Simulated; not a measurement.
# Se2Ir, ωPBEh: a self-consistent calculation at fixed positions

Program: an electronic-structure code (development build), plane waves with its own PAW datasets. The cell is a known structure type with other elements put in, then strained and with its atoms displaced. It was generated, and needn't be a real material.

## Input

Lengths are in Å, energies in eV and positions fractional. Keys for the starting density, mixing and convergence are left out.

```yaml
crystal:
  lattice:
    - [3.51261, 0.026258, 0.012922]
    - [1.733283, -3.01896, -0.015403]
    - [-0.057802, -0.111547, -15.87394]
  atoms:
    - { symbol: Se, position: [0.224122, 0.504093, 0.396263] }
    - { symbol: Se, position: [0.255969, 0.43272, 0.600857] }
    - { symbol: Ir, position: [0.886579, 0.150272, 0.497897], spin: 1.0 }
kpoints:
  mp_grid: { grid: [4, 4, 1], shift: [0, 0, 0] }
magnetization:
  spin_polarized: true
scf:
  occupations: { method: fermi_dirac }
hamiltonian:
  pseudopotentials: { kind: paw }
  xc: wpbeh
basis:
  ecutwfc: 420
```

## Result

The hybrid ran on the mesh above. Its free energy and density were then corrected to a 6×6×2 mesh, by adding the change that a PBE run showed between the two meshes.

- Free energy: -22865.9889 eV per cell, -7621.9963 eV per atom (its zero depends on the PAW datasets)
- Valence electrons: 49
- k-points at the start of the run: 10
- Spin: collinear, with every site's spin moment under 0.01 μB

Electrons near each atom are the smooth valence density's integral over a sphere (radii in Å: Se 1.40, Ir 1.40). The spheres may overlap, only waves up to 11 Å⁻¹ are summed, and the values aren't ionic charges.

| Atom | Electrons |
|---|---|
| Se 1 | 14.92 |
| Se 2 | 14.91 |
| Ir 3 | 15.89 |

Long-wave Fourier components of the smooth valence density, as its integral over the cell times exp(-iG·r), in electrons:

| h k l | d, Å | Re | Im |
|---|---|---|---|
| 0 0 1 | 15.872 | -41.8 | -0.45 |
| 0 0 2 | 7.936 | 24.0 | 0.56 |
| 0 0 3 | 5.291 | -4.45 | -0.30 |
| 0 0 4 | 3.968 | -8.70 | -0.10 |
| 0 0 5 | 3.175 | 11.8 | 0.31 |
| 1 0 0 | 3.059 | 8.99 | -15.2 |
| 0 1 0 | 3.032 | -14.9 | -12.3 |
| 1 1 0 | 3.020 | 4.13 | 18.6 |
| 1 0 -1 | 3.011 | -8.58 | 12.1 |
| 1 0 1 | 2.996 | -8.51 | 9.31 |
| 0 1 1 | 2.986 | 13.4 | 12.0 |
| 0 1 -1 | 2.970 | 8.02 | 10.6 |
| 1 1 1 | 2.967 | -4.58 | -15.9 |
| 1 1 -1 | 2.966 | -5.63 | -12.6 |

This state isn't known to be the ground state.
